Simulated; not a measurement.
# S2Ni2, r2SCAN: a self-consistent calculation at fixed positions

Program: an electronic-structure code (development build), plane waves with its own PAW datasets. The cell is a known structure type with other elements put in, at an estimated volume. It was generated, and needn't be a real material.

## Input

Lengths are in Å, energies in eV and positions fractional. Keys for the starting density, mixing and convergence are left out.

```yaml
crystal:
  lattice:
    - [1.722844, 2.984052, 0.0]
    - [-1.722844, 2.984052, 0.0]
    - [0.0, 0.0, 4.949607]
  atoms:
    - { symbol: S, position: [0.3333, 0.3334, 0.25] }
    - { symbol: S, position: [0.6666, 0.6667, 0.75] }
    - { symbol: Ni, position: [0.0, 0.0, 0.0] }
    - { symbol: Ni, position: [0.0, 0.0, 0.5] }
kpoints:
  mp_grid: { grid: [6, 6, 4], shift: [0.0, 0.0, 0.0] }
magnetization:
  spin_polarized: false
scf:
  occupations: { method: fermi_dirac }
  lower_state_search: "off"
hamiltonian:
  pseudopotentials: { kind: paw }
  xc: r2scan
basis:
  ecutwfc: 500
```

## Result

- Free energy: -13503.5809 eV per cell, -3375.8952 eV per atom (its zero depends on the PAW datasets)
- Energy extrapolated to zero smearing: -13503.5393 eV per cell
- Valence electrons: 48
- k-points at the start of the run: 39
- Spin: not polarised

Electrons near each atom are the smooth valence density's integral over a sphere (radii in Å: S 1.32, Ni 1.38). The spheres may overlap, only waves up to 11 Å⁻¹ are summed, and the values aren't ionic charges.

| Atom | Electrons |
|---|---|
| S 1 | 5.59 |
| S 2 | 5.59 |
| Ni 3 | 18.13 |
| Ni 4 | 18.13 |

Long-wave Fourier components of the smooth valence density, as its integral over the cell times exp(-iG·r), in electrons:

| h k l | d, Å | Re | Im |
|---|---|---|---|
| 0 1 0 | 2.984 | 24.6 | 0.00 |
| 1 0 0 | 2.984 | 24.6 | 0.00 |
| 1 1 0 | 2.984 | 24.6 | 0.00 |
| 0 1 1 | 2.555 | -3.24 | 0.00 |
| 0 1 -1 | 2.555 | 3.24 | 0.00 |
| 1 0 1 | 2.555 | -3.24 | 0.00 |
| 1 0 -1 | 2.555 | 3.24 | 0.00 |
| 1 1 1 | 2.555 | 3.24 | 0.00 |
| 1 1 -1 | 2.555 | -3.24 | 0.00 |
| 0 0 2 | 2.475 | 21.1 | 0.00 |
| 0 1 2 | 1.905 | 20.8 | 0.00 |
| 0 1 -2 | 1.905 | 20.8 | 0.00 |
| 1 0 2 | 1.905 | 20.8 | 0.00 |
| 1 0 -2 | 1.905 | 20.8 | 0.00 |

This state isn't known to be the ground state.
